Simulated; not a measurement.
# GeBi, r2SCAN: a self-consistent calculation at fixed positions

Program: an electronic-structure code (development build), plane waves with its own PAW datasets. The system is an isolated atom, molecule or cluster in a periodic box.

## Input

Lengths are in Å, energies in eV and positions fractional. Keys for the starting density, mixing and convergence are left out.

```yaml
crystal:
  lattice:
    - [10.416927, 0.0, 0.0]
    - [0.0, 10.416927, 0.0]
    - [0.0, 0.0, 10.416927]
  atoms:
    - { symbol: Ge, position: [0.5, 0.5, 0.383324137], spin: 0.5 }
    - { symbol: Bi, position: [0.5, 0.5, 0.616675863], spin: 0.5 }
kpoints:
  mp_grid: { grid: [1, 1, 1], shift: [0.0, 0.0, 0.0] }
magnetization:
  spin_polarized: true
scf:
  occupations: { method: fermi_dirac, width: 0.0827 }
hamiltonian:
  pseudopotentials: { kind: paw }
  xc: r2scan
basis:
  ecutwfc: 500
```

## Result

- Free energy: -16710.1818 eV per cell, -8355.0909 eV per atom (its zero depends on the PAW datasets)
- Energy extrapolated to zero smearing: -16710.1666 eV per cell
- Valence electrons: 29
- k-points at the start of the run: 1 (the crystal's symmetry wasn't imposed)
- Spin: collinear
- Total spin moment of the cell: about 1.0 μB

Electrons near each atom are the smooth valence density's integral over a sphere (radii in Å: Ge 1.40, Bi 1.40). The spheres may overlap, only waves up to 11 Å⁻¹ are summed, and the values aren't ionic charges. The spin moments are the program's own, from other spheres that don't overlap.

| Atom | Electrons | Spin moment, μB |
|---|---|---|
| Ge 1 | 12.66 | 0.06 |
| Bi 2 | 12.86 | 0.13 |

Long-wave Fourier components of the smooth valence density, as its integral over the cell times exp(-iG·r), in electrons:

| h k l | d, Å | Re | Im |
|---|---|---|---|
| 0 0 1 | 10.417 | -20.4 | 0.40 |
| 0 1 0 | 10.417 | -27.5 | 0.00 |
| 1 0 0 | 10.417 | -27.5 | 0.00 |
| 0 1 1 | 7.366 | 19.4 | -0.18 |
| 0 1 -1 | 7.366 | 19.4 | 0.18 |
| 1 0 1 | 7.366 | 19.4 | -0.18 |
| 1 0 -1 | 7.366 | 19.4 | 0.18 |
| 1 1 0 | 7.366 | 26.1 | 0.00 |
| 1 -1 0 | 7.366 | 26.3 | 0.00 |
| 1 1 1 | 6.014 | -18.4 | -0.03 |
| 1 1 -1 | 6.014 | -18.4 | 0.03 |
| 1 -1 1 | 6.014 | -18.6 | 0.00 |
| 1 -1 -1 | 6.014 | -18.6 | 0.00 |
| 0 0 2 | 5.208 | 2.55 | 0.23 |

This state isn't known to be the ground state.
